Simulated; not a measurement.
# S4In2Cd, r2SCAN: a self-consistent calculation at fixed positions

Program: an electronic-structure code (development build), plane waves with its own PAW datasets. The cell is a known structure type with other elements put in, then strained and with its atoms displaced. It was generated, and needn't be a real material.

## Input

Lengths are in Å, energies in eV and positions fractional. Keys for the starting density, mixing and convergence are left out.

```yaml
crystal:
  lattice:
    - [0.015856, 5.504036, -0.071776]
    - [5.469765, 0.015856, -0.193787]
    - [2.936564, 2.83171, -5.539002]
  atoms:
    - { symbol: S, position: [0.331796, 0.433735, 0.729526] }
    - { symbol: S, position: [0.609239, 0.088816, 0.331187] }
    - { symbol: S, position: [0.907098, 0.941306, 0.707908] }
    - { symbol: S, position: [0.09432, 0.61456, 0.26756] }
    - { symbol: In, position: [0.734428, 0.284112, 0.492181] }
    - { symbol: Cd, position: [0.000228, 0.007364, 0.99411] }
    - { symbol: In, position: [0.506005, 0.449791, 0.014853] }
kpoints:
  mp_grid: { grid: [4, 4, 4], shift: [0.5, 0.0, 0.5] }
magnetization:
  spin_polarized: false
scf:
  occupations: { method: methfessel_paxton, width: 0.0197 }
  lower_state_search: "off"
hamiltonian:
  pseudopotentials: { kind: paw }
  xc: r2scan
basis:
  ecutwfc: 500
```

## Result

- Free energy: -23117.4580 eV per cell, -3302.4940 eV per atom (its zero depends on the PAW datasets)
- Energy extrapolated to zero smearing: -23117.4580 eV per cell
- Valence electrons: 70
- k-points at the start of the run: 32
- Spin: not polarised

Electrons near each atom are the smooth valence density's integral over a sphere (radii in Å: S 1.32, In 1.40, Cd 1.40). The spheres may overlap, only waves up to 11 Å⁻¹ are summed, and the values aren't ionic charges.

| Atom | Electrons |
|---|---|
| S 1 | 5.39 |
| S 2 | 5.57 |
| S 3 | 5.44 |
| S 4 | 5.66 |
| In 5 | 12.19 |
| Cd 6 | 19.00 |
| In 7 | 11.33 |

Long-wave Fourier components of the smooth valence density, as the integral over the cell of the density times exp(-iG·r), in electrons:

| h k l | d, Å | Re | Im |
|---|---|---|---|
| 0 0 1 | 5.395 | 12.5 | -0.43 |
| 0 1 1 | 5.017 | 7.69 | 8.39 |
| 1 0 1 | 4.954 | 10.4 | -8.68 |
| 1 0 0 | 4.851 | 7.58 | 9.29 |
| 0 1 0 | 4.737 | 5.55 | -13.2 |
| 1 1 1 | 3.884 | 15.4 | 3.13 |
| 1 -1 0 | 3.867 | 14.4 | -2.21 |
| 1 1 2 | 3.260 | 28.5 | -10.5 |
| 1 -1 -1 | 3.192 | 32.4 | -11.0 |
| 0 1 2 | 3.106 | 7.31 | -8.11 |
| 1 -1 1 | 3.096 | 26.3 | 10.3 |
| 1 1 0 | 3.054 | 28.8 | 10.8 |
| 1 0 2 | 3.047 | 2.00 | 9.47 |
| 1 0 -1 | 2.975 | 5.78 | -9.44 |

This state isn't known to be the ground state.
